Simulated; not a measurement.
# NaF5P, r2SCAN: a self-consistent calculation at fixed positions

Program: an electronic-structure code (development build), plane waves with its own PAW datasets. The cell is a crystal's, with a point defect. It was generated, and needn't be a real material.

## Input

Lengths are in Å, energies in eV and positions fractional. Keys for the starting density, mixing and convergence are left out.

```yaml
crystal:
  lattice:
    - [-0.002714, 3.9162, 3.886392]
    - [3.872979, -0.001051, 3.884729]
    - [3.917578, 3.959137, -0.04565]
  atoms:
    - { symbol: Na, position: [0.521937, 0.486693, 0.494658] }
    - { symbol: F, position: [0.794938, 0.215773, 0.206557] }
    - { symbol: F, position: [0.221365, 0.804266, 0.182496] }
    - { symbol: F, position: [0.196256, 0.795298, 0.802442] }
    - { symbol: F, position: [0.254213, 0.233759, 0.780578] }
    - { symbol: F, position: [0.821102, 0.79725, 0.18957] }
    - { symbol: P, position: [0.017913, 0.974165, 0.007728] }
kpoints:
  mp_grid: { grid: [4, 4, 4], shift: [0.5, 0.0, 0.0] }
magnetization:
  spin_polarized: false
scf:
  occupations: { method: fermi_dirac, width: 0.0729 }
  lower_state_search: "off"
hamiltonian:
  pseudopotentials: { kind: paw }
  xc: r2scan
basis:
  ecutwfc: 500
```

## Result

- Free energy: -6298.3507 eV per cell, -899.7644 eV per atom (its zero depends on the PAW datasets)
- Energy extrapolated to zero smearing: -6298.3168 eV per cell
- Valence electrons: 49
- k-points at the start of the run: 32
- Spin: not polarised

Electrons near each atom are the smooth valence density's integral over a sphere (radii in Å: Na 1.40, F 0.96, P 1.39). The spheres may overlap, only waves up to 11 Å⁻¹ are summed, and the values aren't ionic charges.

| Atom | Electrons |
|---|---|
| Na 1 | 8.39 |
| F 2 | 6.80 |
| F 3 | 6.95 |
| F 4 | 6.94 |
| F 5 | 6.73 |
| F 6 | 6.98 |
| P 7 | 10.74 |

Long-wave Fourier components of the smooth valence density, as its integral over the cell times exp(-iG·r), in electrons:

| h k l | d, Å | Re | Im |
|---|---|---|---|
| 0 0 1 | 4.571 | 5.17 | -5.74 |
| 1 0 0 | 4.505 | 2.81 | -6.00 |
| 0 1 0 | 4.502 | 2.91 | 5.05 |
| 1 1 1 | 4.500 | 1.37 | -6.59 |
| 1 0 1 | 3.938 | 28.8 | -6.17 |
| 1 1 0 | 3.908 | 17.1 | 2.32 |
| 0 1 1 | 3.896 | 17.3 | 2.19 |
| 0 1 -1 | 2.789 | 5.14 | 5.81 |
| 1 1 2 | 2.784 | 4.91 | -4.11 |
| 1 0 -1 | 2.776 | -4.63 | 0.06 |
| 2 1 1 | 2.759 | 4.48 | 1.21 |
| 1 -1 0 | 2.755 | 4.40 | -6.22 |
| 1 2 1 | 2.743 | -5.71 | 4.12 |
| 1 0 2 | 2.388 | -3.32 | 2.57 |

This state isn't known to be the ground state.
